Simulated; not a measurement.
# Zr3GeO8, PBE: a self-consistent calculation at fixed positions

Program: an electronic-structure code (development build), plane waves with its own PAW datasets. The cell is strained, with displaced atoms. It was generated, and needn't be a real material.

## Input

Lengths are in Å, energies in eV and positions fractional. Keys for the starting density, mixing and convergence are left out.

```yaml
crystal:
  lattice:
    - [-0.029873, 5.023026, -0.026376]
    - [5.005859, -0.029873, 0.002139]
    - [2.48576, 2.524117, -5.22387]
  atoms:
    - { symbol: Zr, position: [0.513742, 0.529873, 0.980275] }
    - { symbol: Zr, position: [0.780684, 0.26097, 0.488777] }
    - { symbol: Zr, position: [0.25491, 0.757548, 0.500738] }
    - { symbol: Ge, position: [0.997827, 0.99516, 0.007894] }
    - { symbol: O, position: [0.576529, 0.559677, 0.29989] }
    - { symbol: O, position: [0.450795, 0.861508, 0.685766] }
    - { symbol: O, position: [0.107736, 0.127653, 0.341656] }
    - { symbol: O, position: [0.867334, 0.426346, 0.697203] }
    - { symbol: O, position: [0.315394, 0.305264, 0.811872] }
    - { symbol: O, position: [0.696432, 0.127729, 0.175692] }
    - { symbol: O, position: [0.875042, 0.853664, 0.819163] }
    - { symbol: O, position: [0.12671, 0.688625, 0.175055] }
kpoints:
  mp_grid: { grid: [4, 4, 4], shift: [0.0, 0.0, 0.5] }
magnetization:
  spin_polarized: false
scf:
  occupations: { method: cold, width: 0.0343 }
  lower_state_search: "off"
hamiltonian:
  pseudopotentials: { kind: paw }
  xc: pbe
basis:
  ecutwfc: 420
```

## Result

- Free energy: -21400.5860 eV per cell, -1783.3822 eV per atom (its zero depends on the PAW datasets)
- Energy extrapolated to zero smearing: -21400.5860 eV per cell
- Valence electrons: 98
- k-points at the start of the run: 32
- Spin: not polarised

Electrons near each atom are the smooth valence density's integral over a sphere (radii in Å: Zr 1.40, Ge 1.40, O 0.95). The spheres may overlap, only waves up to 11 Å⁻¹ are summed, and the values aren't ionic charges.

| Atom | Electrons |
|---|---|
| Zr 1 | 10.21 |
| Zr 2 | 10.76 |
| Zr 3 | 10.29 |
| Ge 4 | 14.37 |
| O 5 | 5.78 |
| O 6 | 5.84 |
| O 7 | 5.91 |
| O 8 | 5.83 |
| O 9 | 5.74 |
| O 10 | 5.77 |
| O 11 | 5.80 |
| O 12 | 5.80 |

Long-wave Fourier components of the smooth valence density, as the integral over the cell of the density times exp(-iG·r), in electrons:

| h k l | d, Å | Re | Im |
|---|---|---|---|
| 0 0 1 | 5.212 | 3.46 | 0.63 |
| 1 0 1 | 4.543 | 3.60 | -0.57 |
| 0 1 0 | 4.514 | 3.51 | 1.99 |
| 0 1 1 | 4.511 | 2.72 | 1.40 |
| 1 0 0 | 4.506 | 5.93 | 2.36 |
| 1 -1 0 | 3.567 | 5.16 | 1.45 |
| 1 1 1 | 3.525 | 5.00 | 1.21 |
| 1 -1 1 | 2.954 | 25.7 | -0.45 |
| 1 -1 -1 | 2.933 | 24.9 | -1.66 |
| 1 1 2 | 2.929 | 27.8 | -2.53 |
| 1 1 0 | 2.910 | 26.2 | -3.80 |
| 1 0 2 | 2.872 | 8.11 | -1.72 |
| 0 1 -1 | 2.855 | 6.32 | 3.32 |
| 0 1 2 | 2.853 | 10.3 | -1.00 |

This state isn't known to be the ground state.
